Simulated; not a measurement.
# Ir3Zr, a composed functional: a self-consistent calculation at fixed positions

Program: an electronic-structure code (development build), plane waves with its own PAW datasets. The cell is a known structure type with other elements put in, then strained and with its atoms displaced. It was generated, and needn't be a real material.

## Input

Lengths are in Å, energies in eV and positions fractional. Keys for the starting density, mixing and convergence are left out.

```yaml
crystal:
  lattice:
    - [3.972654, 0.000749, 0.014691]
    - [0.000749, 3.965017, 0.013114]
    - [0.014691, 0.013114, 3.959676]
  atoms:
    - { symbol: Ir, position: [0.960493, 0.477858, 0.513582], spin: 1.0 }
    - { symbol: Ir, position: [0.426431, 0.006134, 0.49847], spin: 1.0 }
    - { symbol: Ir, position: [0.49657, 0.496118, 0.992612], spin: 1.0 }
    - { symbol: Zr, position: [0.977441, 0.990343, 0.021197], spin: 0.0 }
kpoints:
  mp_grid: { grid: [3, 3, 3], shift: [0, 0, 0] }
magnetization:
  spin_polarized: true
scf:
  occupations: { method: gaussian, width: 0.0113 }
  lower_state_search: full
hamiltonian:
  pseudopotentials: { kind: paw }
  xc:
    exchange: pbe
    correlation: pbe
    exx: { coeff: 0.244, omega: 0.139 }
basis:
  ecutwfc: 420
```

## Result

The hybrid ran on the mesh above. Its free energy and density were then corrected to a 5×5×5 mesh, by adding the change that a PBE run showed between the two meshes.

- Free energy: -39999.8147 eV per cell, -9999.9537 eV per atom (its zero depends on the PAW datasets)
- Valence electrons: 63
- Spin: collinear
- Total spin moment of the cell: about 0.2 μB

Electrons near each atom are the smooth valence density's integral over a sphere (radii in Å: Ir 1.40, Zr 1.40). The spheres may overlap, only waves up to 11 Å⁻¹ are summed, and the values aren't ionic charges. The spin moments are the program's own, from other spheres that don't overlap.

| Atom | Electrons | Spin moment, μB |
|---|---|---|
| Ir 1 | 16.16 | 0.08 |
| Ir 2 | 16.18 | 0.10 |
| Ir 3 | 16.15 | 0.12 |
| Zr 4 | 10.33 | 0.01 |

Long-wave Fourier components of the smooth valence density, as its integral over the cell times exp(-iG·r), in electrons:

| h k l | d, Å | Re | Im |
|---|---|---|---|
| 1 0 0 | 3.973 | -3.78 | -1.67 |
| 0 1 0 | 3.965 | -4.51 | -2.03 |
| 0 0 1 | 3.959 | -4.65 | 0.47 |
| 1 0 1 | 2.815 | -4.76 | 2.16 |
| 0 1 1 | 2.811 | -3.87 | -0.29 |
| 1 1 0 | 2.807 | -2.46 | -5.86 |
| 1 -1 0 | 2.806 | -2.68 | -5.08 |
| 1 0 -1 | 2.794 | -4.47 | 2.74 |
| 0 1 -1 | 2.792 | -4.17 | 3.76 |
| 1 1 1 | 2.301 | 24.3 | 6.04 |
| 1 -1 1 | 2.290 | 24.3 | 3.73 |
| 1 -1 -1 | 2.289 | 24.1 | 5.20 |
| 1 1 -1 | 2.279 | 23.4 | 7.32 |
| 2 0 0 | 1.986 | 16.8 | 8.22 |

This state isn't known to be the ground state.
